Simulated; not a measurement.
# Cu2Ag2Se2, HSE06: a self-consistent calculation at fixed positions

Program: an electronic-structure code (development build), plane waves with its own PAW datasets. The cell is strained, with displaced atoms. It was generated, and needn't be a real material.

## Input

Lengths are in Å, energies in eV and positions fractional. Keys for the starting density, mixing and convergence are left out.

```yaml
crystal:
  lattice:
    - [4.104298, 0.01321, -0.002459]
    - [0.013097, 4.206687, -0.074588]
    - [-0.003779, -0.115638, 6.369616]
  atoms:
    - { symbol: Cu, position: [0.25599, 0.753412, 0.09603], spin: 1.0 }
    - { symbol: Cu, position: [0.754816, 0.247286, 0.89639], spin: 1.0 }
    - { symbol: Ag, position: [0.253904, 0.247581, 0.44895], spin: 0.0 }
    - { symbol: Ag, position: [0.750444, 0.739958, 0.546584], spin: 0.0 }
    - { symbol: Se, position: [0.258683, 0.251966, 0.869893], spin: 0.0 }
    - { symbol: Se, position: [0.732963, 0.741858, 0.124626], spin: 0.0 }
kpoints:
  mp_grid: { grid: [3, 3, 2], shift: [0, 0, 0] }
magnetization:
  spin_polarized: true
scf:
  occupations: { method: fermi_dirac, width: 0.0171 }
hamiltonian:
  pseudopotentials: { kind: paw }
  xc: hse06
basis:
  ecutwfc: 420
```

## Result

The hybrid ran on the mesh above. Its free energy and density were then corrected to a 5×4×3 mesh, by adding the change that a PBE run showed between the two meshes.

- Free energy: -39373.9127 eV per cell, -6562.3188 eV per atom (its zero depends on the PAW datasets)
- Valence electrons: 108
- k-points at the start of the run: 10
- Spin: collinear
- Total spin moment of the cell: about -0.2 μB

Electrons near each atom are the smooth valence density's integral over a sphere (radii in Å: Cu 1.40, Ag 1.40, Se 1.40). The spheres may overlap, only waves up to 11 Å⁻¹ are summed, and the values aren't ionic charges. The spin moments are the program's own, from other spheres that don't overlap.

| Atom | Electrons | Spin moment, μB |
|---|---|---|
| Cu 1 | 19.43 | 0.02 |
| Cu 2 | 19.38 | 0.02 |
| Ag 3 | 17.90 | 0.00 |
| Ag 4 | 17.90 | 0.00 |
| Se 5 | 15.72 | 0.02 |
| Se 6 | 15.76 | 0.02 |

Long-wave Fourier components of the smooth valence density, as the integral over the cell of the density times exp(-iG·r), in electrons:

| h k l | d, Å | Re | Im |
|---|---|---|---|
| 0 0 1 | 6.367 | 16.2 | 0.57 |
| 0 1 0 | 4.205 | -0.91 | -0.05 |
| 1 0 0 | 4.104 | -2.52 | -0.04 |
| 0 1 -1 | 3.568 | -26.6 | 0.66 |
| 0 1 1 | 3.452 | 27.4 | 0.60 |
| 1 0 -1 | 3.451 | 8.25 | -1.46 |
| 1 0 1 | 3.448 | -10.6 | 0.87 |
| 0 0 2 | 3.183 | 30.1 | 1.02 |
| 1 1 0 | 2.946 | -17.3 | -2.68 |
| 1 -1 0 | 2.928 | 17.3 | -0.24 |
| 1 1 -1 | 2.701 | 32.5 | -1.48 |
| 1 -1 1 | 2.685 | -30.0 | 1.40 |
| 1 1 1 | 2.648 | 28.6 | -0.38 |
| 1 -1 -1 | 2.636 | -30.6 | 2.56 |

This state isn't known to be the ground state. The atoms' spin moments are those before the correction to the finer mesh.
